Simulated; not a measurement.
# Cu2Al2S4, r2SCAN: a self-consistent calculation at fixed positions

Program: an electronic-structure code (development build), plane waves with its own PAW datasets. The cell is disordered. It was generated, and needn't be a real material.

## Input

Lengths are in Å, energies in eV and positions fractional. Keys for the starting density, mixing and convergence are left out.

```yaml
crystal:
  lattice:
    - [5.300475, -0.593271, -0.247284]
    - [0.310535, 4.984535, 0.213043]
    - [0.380439, -0.224355, 5.995845]
  atoms:
    - { symbol: Cu, position: [0.718363, 0.359706, 0.524487] }
    - { symbol: Cu, position: [0.845731, 0.866651, 0.75681] }
    - { symbol: Al, position: [0.816022, 0.411565, 0.052131] }
    - { symbol: Al, position: [0.283449, 0.422716, 0.257602] }
    - { symbol: S, position: [0.417968, 0.106569, 0.915337] }
    - { symbol: S, position: [0.886954, 0.920662, 0.225167] }
    - { symbol: S, position: [0.190672, 0.471972, 0.700236] }
    - { symbol: S, position: [0.27211, 0.929522, 0.482711] }
kpoints:
  mp_grid: { grid: [4, 4, 3], shift: [0.0, 0.0, 0.0] }
magnetization:
  spin_polarized: false
scf:
  occupations: { method: gaussian, width: 0.0176 }
  lower_state_search: "off"
hamiltonian:
  pseudopotentials: { kind: paw }
  xc: r2scan
basis:
  ecutwfc: 500
```

## Result

- Free energy: -17962.5626 eV per cell, -2245.3203 eV per atom (its zero depends on the PAW datasets)
- Energy extrapolated to zero smearing: -17962.5621 eV per cell
- Valence electrons: 68
- k-points at the start of the run: 26
- Spin: not polarised

Electrons near each atom are the smooth valence density's integral over a sphere (radii in Å: Cu 1.40, Al 1.40, S 1.32). The spheres may overlap, only waves up to 11 Å⁻¹ are summed, and the values aren't ionic charges.

| Atom | Electrons |
|---|---|
| Cu 1 | 18.05 |
| Cu 2 | 18.03 |
| Al 3 | 1.71 |
| Al 4 | 1.67 |
| S 5 | 5.07 |
| S 6 | 5.06 |
| S 7 | 5.09 |
| S 8 | 5.07 |

Long-wave Fourier components of the smooth valence density, as the integral over the cell of the density times exp(-iG·r), in electrons:

| h k l | d, Å | Re | Im |
|---|---|---|---|
| 0 0 1 | 6.011 | -16.3 | 19.4 |
| 1 0 0 | 5.331 | 7.17 | 22.9 |
| 0 1 0 | 4.992 | 4.90 | -1.49 |
| 1 0 1 | 4.031 | -8.38 | -5.00 |
| 1 0 -1 | 3.947 | 11.8 | -16.3 |
| 0 1 1 | 3.860 | 3.55 | 14.1 |
| 0 1 -1 | 3.821 | 17.6 | 4.46 |
| 1 -1 0 | 3.741 | 4.99 | -12.0 |
| 1 1 0 | 3.554 | 7.09 | 11.0 |
| 1 -1 1 | 3.186 | 9.83 | 20.1 |
| 1 -1 -1 | 3.166 | 11.5 | 0.95 |
| 1 1 1 | 3.088 | -28.6 | 4.70 |
| 1 1 -1 | 3.031 | -2.17 | 14.5 |
| 0 0 2 | 3.005 | -1.53 | -2.83 |

This state isn't known to be the ground state.
